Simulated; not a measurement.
# NH3, r2SCAN: a self-consistent calculation at fixed positions

Program: an electronic-structure code (development build), plane waves with its own PAW datasets. The system is an isolated atom, molecule or cluster in a periodic box.

## Input

Lengths are in Å, energies in eV and positions fractional. Keys for the starting density, mixing and convergence are left out.

```yaml
crystal:
  lattice:
    - [10.782351, 0.0, 0.0]
    - [0.0, 10.582474, 0.0]
    - [0.0, 0.0, 11.232071]
  atoms:
    - { symbol: "N", position: [0.533370059, 0.483708802, 0.49621874] }
    - { symbol: H, position: [0.44674067, 0.455178473, 0.480409631] }
    - { symbol: H, position: [0.55325933, 0.544821527, 0.428853657] }
    - { symbol: H, position: [0.526843873, 0.537804908, 0.571146343] }
kpoints:
  mp_grid: { grid: [1, 1, 1], shift: [0.0, 0.0, 0.0] }
magnetization:
  spin_polarized: false
scf:
  occupations: { method: fermi_dirac }
  lower_state_search: "off"
hamiltonian:
  pseudopotentials: { kind: paw }
  xc: r2scan
basis:
  ecutwfc: 500
```

## Result

- Free energy: -433.6454 eV per cell, -108.4113 eV per atom (its zero depends on the PAW datasets)
- Energy extrapolated to zero smearing: -433.6454 eV per cell
- Valence electrons: 8
- k-points at the start of the run: 1
- Spin: not polarised

Electrons near each atom are the smooth valence density's integral over a sphere (radii in Å: N 1.02, H 0.66). The spheres may overlap, only waves up to 11 Å⁻¹ are summed, and the values aren't ionic charges.

| Atom | Electrons |
|---|---|
| N 1 | 5.47 |
| H 2 | 1.01 |
| H 3 | 0.96 |
| H 4 | 0.96 |

Long-wave Fourier components of the smooth valence density, as its integral over the cell times exp(-iG·r), in electrons:

| h k l | d, Å | Re | Im |
|---|---|---|---|
| 0 0 1 | 11.232 | -7.60 | -0.22 |
| 1 0 0 | 10.782 | -7.49 | 1.28 |
| 0 1 0 | 10.582 | -7.58 | -0.40 |
| 1 0 1 | 7.778 | 7.17 | -1.01 |
| 1 0 -1 | 7.778 | 7.08 | -1.40 |
| 0 1 1 | 7.702 | 7.19 | 0.62 |
| 0 1 -1 | 7.702 | 7.23 | 0.21 |
| 1 1 0 | 7.553 | 7.11 | -0.85 |
| 1 -1 0 | 7.553 | 7.10 | -1.58 |
| 1 1 1 | 6.268 | -6.79 | 0.60 |
| 1 1 -1 | 6.268 | -6.75 | 0.93 |
| 1 -1 1 | 6.268 | -6.81 | 1.33 |
| 1 -1 -1 | 6.268 | -6.69 | 1.73 |
| 0 0 2 | 5.616 | 6.53 | 0.40 |

This state isn't known to be the ground state.
